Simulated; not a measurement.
# PrCu2Si2, a composed functional: a self-consistent calculation at fixed positions

Program: an electronic-structure code (development build), plane waves with its own PAW datasets. The cell is a known structure type with other elements put in, at an estimated volume. It was generated, and needn't be a real material.

## Input

Lengths are in Å, energies in eV and positions fractional. Keys for the starting density, mixing and convergence are left out.

```yaml
crystal:
  lattice:
    - [0.0, 4.21377673, 0.0]
    - [4.21377673, 0.0, 0.0]
    - [2.10688887, 2.10688887, -4.8351919]
  atoms:
    - { symbol: Pr, position: [0.0, 0.0, 0.0] }
    - { symbol: Cu, position: [0.75, 0.25, 0.5] }
    - { symbol: Cu, position: [0.25, 0.75, 0.5] }
    - { symbol: Si, position: [0.375, 0.375, 0.25] }
    - { symbol: Si, position: [0.625, 0.625, 0.75] }
kpoints:
  mp_grid: { grid: [3, 3, 2], shift: [0, 0, 0] }
magnetization:
  spin_polarized: false
scf:
  occupations: { method: methfessel_paxton, width: 0.0306 }
hamiltonian:
  pseudopotentials: { kind: paw }
  xc:
    exchange: pbe
    correlation: pbe
    exx: { coeff: 0.115, omega: 0.217 }
basis:
  ecutwfc: 420
```

## Result

The hybrid ran on the mesh above. Its free energy and density were then corrected to a 5×5×4 mesh, by adding the change that a PBE run showed between the two meshes.

- Free energy: -21458.7767 eV per cell, -4291.7553 eV per atom (its zero depends on the PAW datasets)
- Valence electrons: 59
- Spin: not polarised

Electrons near each atom are the smooth valence density's integral over a sphere (radii in Å: Pr 1.40, Cu 1.40, Si 1.40). The spheres may overlap, only waves up to 11 Å⁻¹ are summed, and the values aren't ionic charges.

| Atom | Electrons |
|---|---|
| Pr 1 | 10.36 |
| Cu 2 | 18.81 |
| Cu 3 | 18.81 |
| Si 4 | 3.56 |
| Si 5 | 3.56 |

Long-wave Fourier components of the smooth valence density, as its integral over the cell times exp(-iG·r), in electrons:

| h k l | d, Å | Re | Im |
|---|---|---|---|
| 0 0 1 | 4.835 | -24.9 | 0.00 |
| 0 1 0 | 3.863 | 4.84 | 0.00 |
| 1 0 0 | 3.863 | 4.83 | 0.00 |
| 0 1 1 | 3.863 | 4.83 | 0.00 |
| 1 0 1 | 3.863 | 4.83 | 0.00 |
| 1 1 1 | 2.980 | -21.6 | 0.00 |
| 1 -1 0 | 2.980 | -21.6 | 0.00 |
| 0 1 2 | 2.560 | 5.12 | 0.00 |
| 0 1 -1 | 2.560 | 5.12 | 0.00 |
| 1 0 -1 | 2.560 | 5.08 | 0.00 |
| 1 0 2 | 2.560 | 5.10 | 0.00 |
| 1 -1 -1 | 2.537 | 30.9 | 0.00 |
| 1 1 0 | 2.537 | 30.9 | 0.00 |
| 1 -1 1 | 2.537 | 30.9 | 0.00 |

A later search on this cell and these settings reached a state 51 meV per atom lower, so the state above isn't the ground state.
